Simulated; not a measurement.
# Pd6Tm2, PBE +U: a self-consistent calculation at fixed positions

Program: an electronic-structure code (development build), plane waves with its own PAW datasets. The cell matches entry 1537931 of the Crystallography Open Database, at 1.031 times its volume per atom.

## Input

Lengths are in Å, energies in eV and positions fractional. Keys for the starting density, mixing and convergence are left out.

```yaml
crystal:
  lattice:
    - [4.08555717, 0.0, 0.0]
    - [0.0, 4.08555717, 0.0]
    - [0.0, 0.0, 8.17111433]
  atoms:
    - { symbol: Pd, position: [0.0, 0.5, 0.25], spin: 1.0 }
    - { symbol: Pd, position: [0.0, 0.5, 0.75], spin: 1.0 }
    - { symbol: Pd, position: [0.5, 0.0, 0.25], spin: 1.0 }
    - { symbol: Pd, position: [0.5, 0.0, 0.75], spin: 1.0 }
    - { symbol: Pd, position: [0.5, 0.5, 0.0], spin: 1.0 }
    - { symbol: Pd, position: [0.5, 0.5, 0.5], spin: 1.0 }
    - { symbol: Tm, position: [0.0, 0.0, 0.0], spin: 2.0 }
    - { symbol: Tm, position: [0.0, 0.0, 0.5], spin: 2.0 }
kpoints:
  mp_grid: { grid: [5, 5, 3], shift: [0.0, 0.0, 0.0] }
magnetization:
  spin_polarized: true
scf:
  occupations: { method: fermi_dirac, width: 0.0952 }
hamiltonian:
  pseudopotentials: { kind: paw }
  xc: pbe
  hubbard:
    projectors: all-electron-ortho-atomic
    sites:
      - { species: Pd, l: d, u_eff: 3.9 }
      - { species: Tm, l: f, u_eff: 7.06 }
basis:
  ecutwfc: 420
```

## Result

- Free energy: -67658.8325 eV per cell, -8457.3541 eV per atom (its zero depends on the PAW datasets)
- Energy extrapolated to zero smearing: -67658.7931 eV per cell
- Valence electrons: 154
- k-points at the start of the run: 38 (the crystal's symmetry wasn't imposed)
- Spin: collinear
- Total spin moment of the cell: about 4.1 μB

Electrons near each atom are the smooth valence density's integral over a sphere (radii in Å: Pd 1.40, Tm 1.40). The spheres may overlap, only waves up to 11 Å⁻¹ are summed, and the values aren't ionic charges. The spin moments are the program's own, from other spheres that don't overlap.

| Atom | Electrons | Spin moment, μB |
|---|---|---|
| Pd 1 | 17.41 | 0.00 |
| Pd 2 | 17.41 | 0.00 |
| Pd 3 | 17.41 | 0.00 |
| Pd 4 | 17.41 | 0.00 |
| Pd 5 | 17.41 | 0.00 |
| Pd 6 | 17.41 | 0.00 |
| Tm 7 | 20.80 | 2.01 |
| Tm 8 | 20.80 | 2.01 |

Long-wave Fourier components of the smooth valence density, as its integral over the cell times exp(-iG·r), in electrons:

| h k l | d, Å | Re | Im |
|---|---|---|---|
| 0 1 0 | 4.086 | 7.73 | 0.00 |
| 1 0 0 | 4.086 | 7.73 | 0.00 |
| 0 0 2 | 4.086 | 7.70 | 0.00 |
| 1 1 0 | 2.889 | 7.67 | 0.00 |
| 1 -1 0 | 2.889 | 7.69 | 0.00 |
| 0 1 2 | 2.889 | 7.67 | 0.00 |
| 0 1 -2 | 2.889 | 7.67 | 0.00 |
| 1 0 2 | 2.889 | 7.67 | 0.00 |
| 1 0 -2 | 2.889 | 7.67 | 0.00 |
| 1 1 2 | 2.359 | 81.9 | 0.00 |
| 1 1 -2 | 2.359 | 81.9 | 0.00 |
| 1 -1 2 | 2.359 | 81.9 | 0.00 |
| 1 -1 -2 | 2.359 | 81.9 | 0.00 |
| 0 2 0 | 2.043 | 69.3 | 0.00 |

This state isn't known to be the ground state. An open f shell has many self-consistent states, and a run often ends in a higher one.
